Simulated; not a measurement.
# F3GdAg2, PBE: a self-consistent calculation at fixed positions

Program: an electronic-structure code (development build), plane waves with its own PAW datasets. The cell is a known structure type with other elements put in, then strained and with its atoms displaced. It was generated, and needn't be a real material.

## Input

Lengths are in Å, energies in eV and positions fractional. Keys for the starting density, mixing and convergence are left out.

```yaml
crystal:
  lattice:
    - [4.186706, -0.094605, -0.027741]
    - [-2.175283, 3.893249, 0.032678]
    - [-0.044012, 0.034456, 6.848545]
  atoms:
    - { symbol: F, position: [0.375542, 0.699401, 0.666439] }
    - { symbol: F, position: [0.715928, 0.350525, 0.34461] }
    - { symbol: F, position: [0.944527, 0.97781, 0.491407] }
    - { symbol: Gd, position: [0.000631, 0.999608, 0.018305] }
    - { symbol: Ag, position: [0.365053, 0.679284, 0.233108] }
    - { symbol: Ag, position: [0.683599, 0.354442, 0.744105] }
kpoints:
  mp_grid: { grid: [5, 5, 3], shift: [0.5, 0.0, 0.0] }
magnetization:
  spin_polarized: false
scf:
  occupations: { method: fermi_dirac }
  lower_state_search: "off"
hamiltonian:
  pseudopotentials: { kind: paw }
  xc: pbe
basis:
  ecutwfc: 420
```

## Result

- Free energy: -26928.7195 eV per cell, -4488.1199 eV per atom (its zero depends on the PAW datasets)
- Energy extrapolated to zero smearing: -26928.2404 eV per cell
- Valence electrons: 77
- k-points at the start of the run: 38
- Spin: not polarised

Electrons near each atom are the smooth valence density's integral over a sphere (radii in Å: F 0.96, Gd 1.40, Ag 1.40). The spheres may overlap, only waves up to 11 Å⁻¹ are summed, and the values aren't ionic charges.

| Atom | Electrons |
|---|---|
| F 1 | 6.56 |
| F 2 | 6.57 |
| F 3 | 6.56 |
| Gd 4 | 15.75 |
| Ag 5 | 17.88 |
| Ag 6 | 17.76 |

Long-wave Fourier components of the smooth valence density, as its integral over the cell times exp(-iG·r), in electrons:

| h k l | d, Å | Re | Im |
|---|---|---|---|
| 0 0 1 | 6.848 | 2.81 | -1.84 |
| 0 1 0 | 3.843 | -2.11 | 3.38 |
| 1 -1 0 | 3.744 | -1.01 | 2.65 |
| 1 0 0 | 3.609 | -2.94 | 5.94 |
| 0 0 2 | 3.424 | -14.8 | -5.61 |
| 0 1 1 | 3.365 | 22.4 | -2.04 |
| 0 1 -1 | 3.338 | -6.32 | 3.68 |
| 1 -1 -1 | 3.307 | -7.53 | 2.22 |
| 1 -1 1 | 3.263 | 24.5 | -1.49 |
| 1 0 -1 | 3.201 | 21.1 | -3.85 |
| 1 0 1 | 3.184 | -6.20 | -5.26 |
| 0 1 2 | 2.569 | 36.6 | -2.58 |
| 1 -1 -2 | 2.547 | 16.7 | 1.31 |
| 0 1 -2 | 2.545 | 17.6 | 0.31 |

This state isn't known to be the ground state.
